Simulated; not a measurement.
# AsAgCu, PBE: a self-consistent calculation at fixed positions

Program: an electronic-structure code (development build), plane waves with its own PAW datasets. The cell is a known structure type with other elements put in, then strained and with its atoms displaced. It was generated, and needn't be a real material.

## Input

Lengths are in Å, energies in eV and positions fractional. Keys for the starting density, mixing and convergence are left out.

```yaml
crystal:
  lattice:
    - [-0.014051, 3.034519, 3.004475]
    - [2.931577, 0.023139, 2.967285]
    - [2.954094, 3.019846, 0.000622]
  atoms:
    - { symbol: As, position: [0.009018, 0.01382, 0.979453] }
    - { symbol: Ag, position: [0.503855, 0.496205, 0.502858] }
    - { symbol: Cu, position: [0.247247, 0.249558, 0.240878] }
kpoints:
  mp_grid: { grid: [5, 5, 5], shift: [0.0, 0.0, 0.5] }
magnetization:
  spin_polarized: false
scf:
  occupations: { method: fermi_dirac }
  lower_state_search: "off"
hamiltonian:
  pseudopotentials: { kind: paw }
  xc: pbe
basis:
  ecutwfc: 420
```

## Result

- Free energy: -19071.5080 eV per cell, -6357.1693 eV per atom (its zero depends on the PAW datasets)
- Energy extrapolated to zero smearing: -19071.4925 eV per cell
- Valence electrons: 53
- k-points at the start of the run: 63
- Spin: not polarised

Electrons near each atom are the smooth valence density's integral over a sphere (radii in Å: As 1.40, Ag 1.40, Cu 1.40). The spheres may overlap, only waves up to 11 Å⁻¹ are summed, and the values aren't ionic charges.

| Atom | Electrons |
|---|---|
| As 1 | 14.01 |
| Ag 2 | 18.17 |
| Cu 3 | 18.77 |

Long-wave Fourier components of the smooth valence density, as its integral over the cell times exp(-iG·r), in electrons:

| h k l | d, Å | Re | Im |
|---|---|---|---|
| 1 0 0 | 3.470 | -2.68 | -15.7 |
| 1 1 1 | 3.448 | -4.12 | 15.4 |
| 0 0 1 | 3.448 | -2.13 | -13.7 |
| 0 1 0 | 3.413 | -2.90 | -16.6 |
| 1 0 1 | 3.015 | 8.11 | -0.90 |
| 1 1 0 | 2.985 | 7.92 | -1.72 |
| 0 1 1 | 2.950 | 7.92 | -0.38 |
| 2 1 1 | 2.135 | 28.6 | 0.21 |
| 1 1 2 | 2.112 | 28.2 | 2.12 |
| 1 0 -1 | 2.111 | 28.2 | -1.91 |
| 0 1 -1 | 2.108 | 28.1 | -1.87 |
| 1 -1 0 | 2.106 | 28.2 | -0.03 |
| 1 2 1 | 2.085 | 27.9 | 0.24 |
| 2 0 1 | 1.820 | -1.78 | 11.0 |

This state isn't known to be the ground state.
